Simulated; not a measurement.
# MoKRb2F6, a composed functional: a self-consistent calculation at fixed positions

Program: an electronic-structure code (development build), plane waves with its own PAW datasets. The cell is a slab in vacuum. It was generated, and needn't be a real material.

## Input

Lengths are in Å, energies in eV and positions fractional. Keys for the starting density, mixing and convergence are left out.

```yaml
crystal:
  lattice:
    - [6.447165, 0.0, 0.0]
    - [2.978502, 5.429192, 0.0]
    - [0.0, 0.0, 13.581993]
  atoms:
    - { symbol: Mo, position: [0.302829, 0.300171, 0.337137], spin: 1.0 }
    - { symbol: K, position: [0.638776, 0.608406, 0.151978] }
    - { symbol: Rb, position: [0.269902, 0.299049, 0.052985] }
    - { symbol: Rb, position: [0.969018, 0.946166, 0.245808] }
    - { symbol: F, position: [0.000702, 0.434821, 0.251786] }
    - { symbol: F, position: [0.822817, 0.803678, 0.041613] }
    - { symbol: F, position: [0.270443, 0.806494, 0.045172] }
    - { symbol: F, position: [0.457099, 0.450127, 0.255678] }
    - { symbol: F, position: [0.820469, 0.249334, 0.036322] }
    - { symbol: F, position: [0.452994, 0.962092, 0.24595] }
kpoints:
  mp_grid: { grid: [3, 4, 1], shift: [0.0, 0.5, 0.0] }
magnetization:
  spin_polarized: true
scf:
  occupations: { method: fermi_dirac, width: 0.0452 }
  lower_state_search: "off"
hamiltonian:
  pseudopotentials: { kind: paw }
  xc: { exchange: r2scan, correlation: pbesol }
basis:
  ecutwfc: 500
```

## Result

- Free energy: -17958.0756 eV per cell, -1795.8076 eV per atom (its zero depends on the PAW datasets)
- Valence electrons: 83
- Spin: collinear
- Total spin moment of the cell: about 3.0 μB

Electrons near each atom are the smooth valence density's integral over a sphere (radii in Å: Mo 1.40, K 1.40, Rb 1.40, F 0.96). The spheres may overlap, only waves up to 11 Å⁻¹ are summed, and the values aren't ionic charges. The spin moments are the program's own, from other spheres that don't overlap.

| Atom | Electrons | Spin moment, μB |
|---|---|---|
| Mo 1 | 12.36 | 1.92 |
| K 2 | 7.98 | 0.00 |
| Rb 3 | 7.44 | 0.00 |
| Rb 4 | 7.44 | 0.01 |
| F 5 | 6.73 | 0.03 |
| F 6 | 6.57 | -0.36 |
| F 7 | 6.60 | -0.28 |
| F 8 | 6.75 | 0.04 |
| F 9 | 6.56 | -0.37 |
| F 10 | 6.73 | 0.10 |

Long-wave Fourier components of the smooth valence density, as its integral over the cell times exp(-iG·r), in electrons:

| h k l | d, Å | Re | Im |
|---|---|---|---|
| 0 0 1 | 13.582 | 26.9 | -55.9 |
| 0 0 2 | 6.791 | -12.1 | -11.5 |
| 1 0 0 | 5.652 | -3.67 | -8.92 |
| 1 1 0 | 5.433 | -8.05 | 2.20 |
| 0 1 0 | 5.429 | -6.24 | -7.11 |
| 1 0 1 | 5.218 | -4.65 | 13.3 |
| 1 0 -1 | 5.218 | 11.4 | 2.20 |
| 1 1 1 | 5.044 | 7.35 | 1.95 |
| 1 1 -1 | 5.044 | 4.55 | -14.3 |
| 0 1 1 | 5.041 | -4.21 | 14.3 |
| 0 1 -1 | 5.041 | 8.09 | 1.16 |
| 0 0 3 | 4.527 | 21.0 | 4.20 |
| 1 0 2 | 4.344 | 18.3 | 4.35 |
| 1 0 -2 | 4.344 | -4.95 | 6.11 |

This state isn't known to be the ground state.
